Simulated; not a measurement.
# Al4I2Br2, PBE: a self-consistent calculation at fixed positions

Program: an electronic-structure code (development build), plane waves with its own PAW datasets. The cell is a known structure type with other elements put in, then strained and with its atoms displaced. It was generated, and needn't be a real material.

## Input

Lengths are in Å, energies in eV and positions fractional. Keys for the starting density, mixing and convergence are left out.

```yaml
crystal:
  lattice:
    - [6.877346, -0.000995, 0.06426]
    - [-0.00061, 4.340635, 0.001428]
    - [0.06648, 0.002408, 7.329387]
  atoms:
    - { symbol: Al, position: [0.540061, 0.016104, 0.73585] }
    - { symbol: Al, position: [0.003342, 0.500599, 0.761628] }
    - { symbol: Al, position: [0.53271, 0.004394, 0.259459] }
    - { symbol: Al, position: [0.0008, 0.506495, 0.237421] }
    - { symbol: I, position: [0.170567, 0.996407, 0.494621] }
    - { symbol: I, position: [0.357668, 0.505436, 0.997631] }
    - { symbol: Br, position: [0.685137, 0.493732, 0.501167] }
    - { symbol: Br, position: [0.845073, 0.99163, 0.991634] }
kpoints:
  mp_grid: { grid: [3, 4, 3], shift: [0.5, 0.5, 0.5] }
magnetization:
  spin_polarized: false
scf:
  occupations: { method: fermi_dirac }
  lower_state_search: "off"
hamiltonian:
  pseudopotentials: { kind: paw }
  xc: pbe
basis:
  ecutwfc: 420
```

## Result

- Free energy: -22741.5207 eV per cell, -2842.6901 eV per atom (its zero depends on the PAW datasets)
- Energy extrapolated to zero smearing: -22741.4996 eV per cell
- Valence electrons: 60
- k-points at the start of the run: 18
- Spin: not polarised

Electrons near each atom are the smooth valence density's integral over a sphere (radii in Å: Al 1.40, I 1.40, Br 1.40). The spheres may overlap, only waves up to 11 Å⁻¹ are summed, and the values aren't ionic charges.

| Atom | Electrons |
|---|---|
| Al 1 | 1.74 |
| Al 2 | 1.74 |
| Al 3 | 1.73 |
| Al 4 | 1.74 |
| I 5 | 15.10 |
| I 6 | 15.10 |
| Br 7 | 6.08 |
| Br 8 | 6.08 |

Long-wave Fourier components of the smooth valence density, as its integral over the cell times exp(-iG·r), in electrons:

| h k l | d, Å | Re | Im |
|---|---|---|---|
| 0 0 1 | 7.328 | 0.00 | 0.07 |
| 1 0 0 | 6.877 | -1.14 | -13.9 |
| 1 0 1 | 5.061 | -10.4 | 0.62 |
| 1 0 -1 | 4.969 | -9.32 | 1.02 |
| 0 1 0 | 4.341 | -0.01 | 0.69 |
| 0 1 1 | 3.736 | -16.1 | 0.10 |
| 0 1 -1 | 3.734 | -16.3 | 0.92 |
| 1 -1 0 | 3.671 | 12.5 | -1.26 |
| 1 1 0 | 3.670 | 13.6 | -0.90 |
| 0 0 2 | 3.664 | 27.6 | 1.41 |
| 2 0 0 | 3.438 | -9.31 | 1.54 |
| 1 1 1 | 3.295 | 1.32 | 23.6 |
| 1 -1 1 | 3.295 | 1.76 | 24.2 |
| 1 -1 -1 | 3.270 | 2.92 | 23.9 |

This state isn't known to be the ground state.
